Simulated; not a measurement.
# Sc6RhTe2, a composed functional: a self-consistent calculation at fixed positions

Program: an electronic-structure code (development build), plane waves with its own PAW datasets. The cell is strained, with displaced atoms. It was generated, and needn't be a real material.

## Input

Lengths are in Å, energies in eV and positions fractional. Keys for the starting density, mixing and convergence are left out.

```yaml
crystal:
  lattice:
    - [4.011537, 6.880809, -0.005035]
    - [-3.874044, 6.801428, -0.050659]
    - [0.022687, -0.01599, 3.896551]
  atoms:
    - { symbol: Sc, position: [0.240182, 0.764559, 0.999186] }
    - { symbol: Sc, position: [0.74522, 0.021999, 0.009642] }
    - { symbol: Sc, position: [0.998793, 0.244624, 0.006694] }
    - { symbol: Sc, position: [0.61126, 0.39237, 0.5029] }
    - { symbol: Sc, position: [0.394254, 0.002748, 0.500793] }
    - { symbol: Sc, position: [0.989278, 0.617326, 0.494447] }
    - { symbol: Rh, position: [0.985658, 0.002897, 0.480604] }
    - { symbol: Te, position: [0.333471, 0.322599, 0.988812] }
    - { symbol: Te, position: [0.67184, 0.654331, 0.96251] }
kpoints:
  mp_grid: { grid: [3, 3, 5], shift: [0.5, 0.0, 0.0] }
magnetization:
  spin_polarized: false
scf:
  occupations: { method: fermi_dirac, width: 0.0641 }
  lower_state_search: "off"
hamiltonian:
  pseudopotentials: { kind: paw }
  xc: { exchange: { b88: 0.67, pbe: 0.33 }, correlation: pbe }
basis:
  ecutwfc: 420
```

## Result

- Free energy: -33245.1266 eV per cell, -3693.9030 eV per atom (its zero depends on the PAW datasets)
- Energy extrapolated to zero smearing: -33245.0534 eV per cell
- Valence electrons: 115
- k-points at the start of the run: 23
- Spin: not polarised

Electrons near each atom are the smooth valence density's integral over a sphere (radii in Å: Sc 1.40, Rh 1.40, Te 1.40). The spheres may overlap, only waves up to 11 Å⁻¹ are summed, and the values aren't ionic charges.

| Atom | Electrons |
|---|---|
| Sc 1 | 9.50 |
| Sc 2 | 9.59 |
| Sc 3 | 9.56 |
| Sc 4 | 9.46 |
| Sc 5 | 9.44 |
| Sc 6 | 9.41 |
| Rh 7 | 16.31 |
| Te 8 | 14.23 |
| Te 9 | 14.23 |

Long-wave Fourier components of the smooth valence density, as its integral over the cell times exp(-iG·r), in electrons:

| h k l | d, Å | Re | Im |
|---|---|---|---|
| 1 0 0 | 6.891 | 6.33 | 2.64 |
| 1 1 0 | 6.840 | 6.60 | -0.10 |
| 0 1 0 | 6.772 | 7.07 | -2.43 |
| 2 1 0 | 3.982 | 18.5 | 5.15 |
| 1 -1 0 | 3.942 | 17.1 | -4.51 |
| 1 2 0 | 3.913 | 19.6 | 1.38 |
| 0 0 1 | 3.896 | 9.54 | 1.07 |
| 2 0 0 | 3.446 | 3.39 | 2.20 |
| 2 2 0 | 3.420 | 5.28 | 0.70 |
| 1 0 1 | 3.401 | -11.6 | -5.34 |
| 0 1 -1 | 3.398 | -9.10 | 1.50 |
| 1 1 -1 | 3.398 | -12.0 | 1.30 |
| 0 2 0 | 3.386 | 3.58 | -3.39 |
| 1 0 -1 | 3.383 | -9.59 | 1.90 |

This state isn't known to be the ground state.
